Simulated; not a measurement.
# Ti3Sb, a composed functional: a self-consistent calculation at fixed positions

Program: an electronic-structure code (development build), plane waves with its own PAW datasets. The cell is a known structure type with other elements put in, then strained and with its atoms displaced. It was generated, and needn't be a real material.

## Input

Lengths are in Å, energies in eV and positions fractional. Keys for the starting density, mixing and convergence are left out.

```yaml
crystal:
  lattice:
    - [0.046244, 3.330162, 3.507741]
    - [3.433171, -0.000373, 3.554357]
    - [3.521997, 3.465606, -0.089199]
  atoms:
    - { symbol: Ti, position: [0.565061, 0.412495, 0.45146] }
    - { symbol: Ti, position: [0.192561, 0.255014, 0.261035] }
    - { symbol: Ti, position: [0.716402, 0.737028, 0.807446] }
    - { symbol: Sb, position: [0.965194, 0.030376, 0.933086] }
kpoints:
  mp_grid: { grid: [5, 5, 4], shift: [0.5, 0.0, 0.5] }
magnetization:
  spin_polarized: false
scf:
  occupations: { method: fermi_dirac }
  lower_state_search: "off"
hamiltonian:
  pseudopotentials: { kind: paw }
  xc: { exchange: r2scan, correlation: pbe }
basis:
  ecutwfc: 500
```

## Result

- Free energy: -14010.5155 eV per cell, -3502.6289 eV per atom (its zero depends on the PAW datasets)
- Energy extrapolated to zero smearing: -14010.4179 eV per cell
- Valence electrons: 51
- k-points at the start of the run: 50
- Spin: not polarised

Electrons near each atom are the smooth valence density's integral over a sphere (radii in Å: Ti 1.40, Sb 1.40). The spheres may overlap, only waves up to 11 Å⁻¹ are summed, and the values aren't ionic charges.

| Atom | Electrons |
|---|---|
| Ti 1 | 10.86 |
| Ti 2 | 10.77 |
| Ti 3 | 10.77 |
| Sb 4 | 13.19 |

Long-wave Fourier components of the smooth valence density, as its integral over the cell times exp(-iG·r), in electrons:

| h k l | d, Å | Re | Im |
|---|---|---|---|
| 0 0 1 | 4.133 | 4.08 | 1.17 |
| 1 1 1 | 3.996 | -1.13 | 0.57 |
| 0 1 0 | 3.991 | 2.15 | -6.76 |
| 1 0 0 | 3.920 | 3.76 | 6.30 |
| 1 1 0 | 3.573 | 2.58 | -3.65 |
| 0 1 1 | 3.452 | -0.85 | 11.6 |
| 1 0 1 | 3.394 | 0.25 | 3.89 |
| 0 1 -1 | 2.510 | 23.8 | 0.09 |
| 1 0 -1 | 2.497 | 22.6 | 0.32 |
| 1 2 1 | 2.469 | 22.5 | 8.51 |
| 1 1 2 | 2.469 | 20.7 | 8.45 |
| 2 1 1 | 2.415 | 22.2 | 8.91 |
| 1 -1 0 | 2.374 | 21.0 | 1.00 |
| 1 1 -1 | 2.176 | -0.44 | -2.31 |

This state isn't known to be the ground state.
